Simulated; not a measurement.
# S4CdAl2, PBE: a self-consistent calculation at fixed positions

Program: an electronic-structure code (development build), plane waves with its own PAW datasets. The cell matches entry 1537364 of the Crystallography Open Database, at 0.982 times its volume per atom.

## Input

Lengths are in Å, energies in eV and positions fractional. Keys for the starting density, mixing and convergence are left out.

```yaml
crystal:
  lattice:
    - [0.0, 5.53022, 0.0]
    - [5.53022, 0.0, 0.0]
    - [2.76511, 2.76511, -5.128673]
  atoms:
    - { symbol: S, position: [0.37, 0.38, 0.74] }
    - { symbol: S, position: [0.62, 0.11, 0.26] }
    - { symbol: S, position: [0.89, 0.88, 0.74] }
    - { symbol: S, position: [0.12, 0.63, 0.26] }
    - { symbol: Cd, position: [0.5, 0.5, 0.0] }
    - { symbol: Al, position: [0.75, 0.25, 0.5] }
    - { symbol: Al, position: [0.0, 0.0, 0.0] }
kpoints:
  mp_grid: { grid: [4, 4, 4], shift: [0.0, 0.0, 0.5] }
magnetization:
  spin_polarized: false
scf:
  occupations: { method: fermi_dirac, width: 0.1269 }
  lower_state_search: "off"
hamiltonian:
  pseudopotentials: { kind: paw }
  xc: pbe
basis:
  ecutwfc: 420
```

## Result

- Free energy: -12943.9877 eV per cell, -1849.1411 eV per atom (its zero depends on the PAW datasets)
- Energy extrapolated to zero smearing: -12943.9877 eV per cell
- Valence electrons: 50
- k-points at the start of the run: 12
- Spin: not polarised

Electrons near each atom are the smooth valence density's integral over a sphere (radii in Å: S 1.32, Cd 1.40, Al 1.40). The spheres may overlap, only waves up to 11 Å⁻¹ are summed, and the values aren't ionic charges.

| Atom | Electrons |
|---|---|
| S 1 | 5.44 |
| S 2 | 5.44 |
| S 3 | 5.44 |
| S 4 | 5.44 |
| Cd 5 | 19.02 |
| Al 6 | 2.22 |
| Al 7 | 2.23 |

Long-wave Fourier components of the smooth valence density, as its integral over the cell times exp(-iG·r), in electrons:

| h k l | d, Å | Re | Im |
|---|---|---|---|
| 0 0 1 | 5.129 | 15.9 | 0.00 |
| 0 1 0 | 4.868 | -15.0 | -1.02 |
| 0 1 1 | 4.868 | -15.0 | 1.02 |
| 1 0 0 | 4.868 | -15.0 | 1.02 |
| 1 0 1 | 4.868 | -15.0 | -1.02 |
| 1 1 1 | 3.910 | 15.4 | 0.00 |
| 1 -1 0 | 3.910 | 15.4 | 0.00 |
| 1 1 0 | 3.110 | 14.8 | 11.3 |
| 1 1 2 | 3.110 | 14.8 | -11.3 |
| 1 -1 1 | 3.110 | 14.8 | 11.3 |
| 1 -1 -1 | 3.110 | 14.8 | -11.3 |
| 0 1 2 | 2.908 | -13.1 | -0.43 |
| 0 1 -1 | 2.908 | -13.1 | 0.43 |
| 1 0 2 | 2.908 | -13.1 | 0.43 |

This state isn't known to be the ground state.
